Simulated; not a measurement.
# IrRb2I6, r2SCAN +U: a self-consistent calculation at fixed positions

Program: an electronic-structure code (development build), plane waves with its own PAW datasets. The cell is a known structure type with other elements put in, at an estimated volume. It was generated, and needn't be a real material.

## Input

Lengths are in Å, energies in eV and positions fractional. Keys for the starting density, mixing and convergence are left out.

```yaml
crystal:
  lattice:
    - [3.82014426, 6.61668243, 0.0]
    - [-3.82014426, 6.61668243, 0.0]
    - [0.0, 0.0, 6.13328887]
  atoms:
    - { symbol: Ir, position: [0.0, 0.0, 0.5] }
    - { symbol: Rb, position: [0.6667, 0.6666, 0.20338] }
    - { symbol: Rb, position: [0.3333, 0.3334, 0.79662] }
    - { symbol: I, position: [0.15652, 0.15648, 0.2798] }
    - { symbol: I, position: [0.687, 0.15652, 0.2798] }
    - { symbol: I, position: [0.15648, 0.687, 0.2798] }
    - { symbol: I, position: [0.313, 0.84352, 0.7202] }
    - { symbol: I, position: [0.84352, 0.84348, 0.7202] }
    - { symbol: I, position: [0.84348, 0.313, 0.7202] }
kpoints:
  mp_grid: { grid: [3, 3, 3], shift: [0.0, 0.0, 0.0] }
magnetization:
  spin_polarized: false
scf:
  occupations: { method: fermi_dirac, width: 0.0107 }
  lower_state_search: "off"
hamiltonian:
  pseudopotentials: { kind: paw }
  xc: r2scan
  hubbard:
    projectors: all-electron-ortho-atomic
    sites: [{ species: Ir, l: d, u_eff: 3.42 }]
basis:
  ecutwfc: 500
```

## Result

- Free energy: -63675.6531 eV per cell, -7075.0726 eV per atom (its zero depends on the PAW datasets)
- Energy extrapolated to zero smearing: -63675.6499 eV per cell
- Valence electrons: 137
- k-points at the start of the run: 10
- Spin: not polarised

Electrons near each atom are the smooth valence density's integral over a sphere (radii in Å: Ir 1.40, Rb 1.40, I 1.40). The spheres may overlap, only waves up to 11 Å⁻¹ are summed, and the values aren't ionic charges.

| Atom | Electrons |
|---|---|
| Ir 1 | 16.74 |
| Rb 2 | 7.45 |
| Rb 3 | 7.45 |
| I 4 | 15.23 |
| I 5 | 15.23 |
| I 6 | 15.23 |
| I 7 | 15.23 |
| I 8 | 15.23 |
| I 9 | 15.23 |

Eigenvalues of the Hubbard occupation matrices (for one spin):

- Ir 1 5d: 0.58 0.58 0.98 0.98 0.98

Long-wave Fourier components of the smooth valence density, as its integral over the cell times exp(-iG·r), in electrons:

| h k l | d, Å | Re | Im |
|---|---|---|---|
| 0 1 0 | 6.617 | 29.5 | 0.00 |
| 1 0 0 | 6.617 | 29.5 | 0.00 |
| 1 1 0 | 6.617 | 29.5 | 0.00 |
| 0 0 1 | 6.133 | -27.2 | 0.00 |
| 0 1 1 | 4.498 | -27.5 | 0.00 |
| 0 1 -1 | 4.498 | -9.13 | 0.00 |
| 1 0 1 | 4.498 | -27.5 | 0.00 |
| 1 0 -1 | 4.498 | -9.13 | 0.00 |
| 1 1 1 | 4.498 | -9.13 | 0.00 |
| 1 1 -1 | 4.498 | -27.5 | 0.00 |
| 1 2 0 | 3.820 | -0.71 | -0.01 |
| 1 -1 0 | 3.820 | -0.71 | -0.01 |
| 2 1 0 | 3.820 | -0.71 | 0.01 |
| 0 2 0 | 3.308 | -25.9 | 0.00 |

This state isn't known to be the ground state.
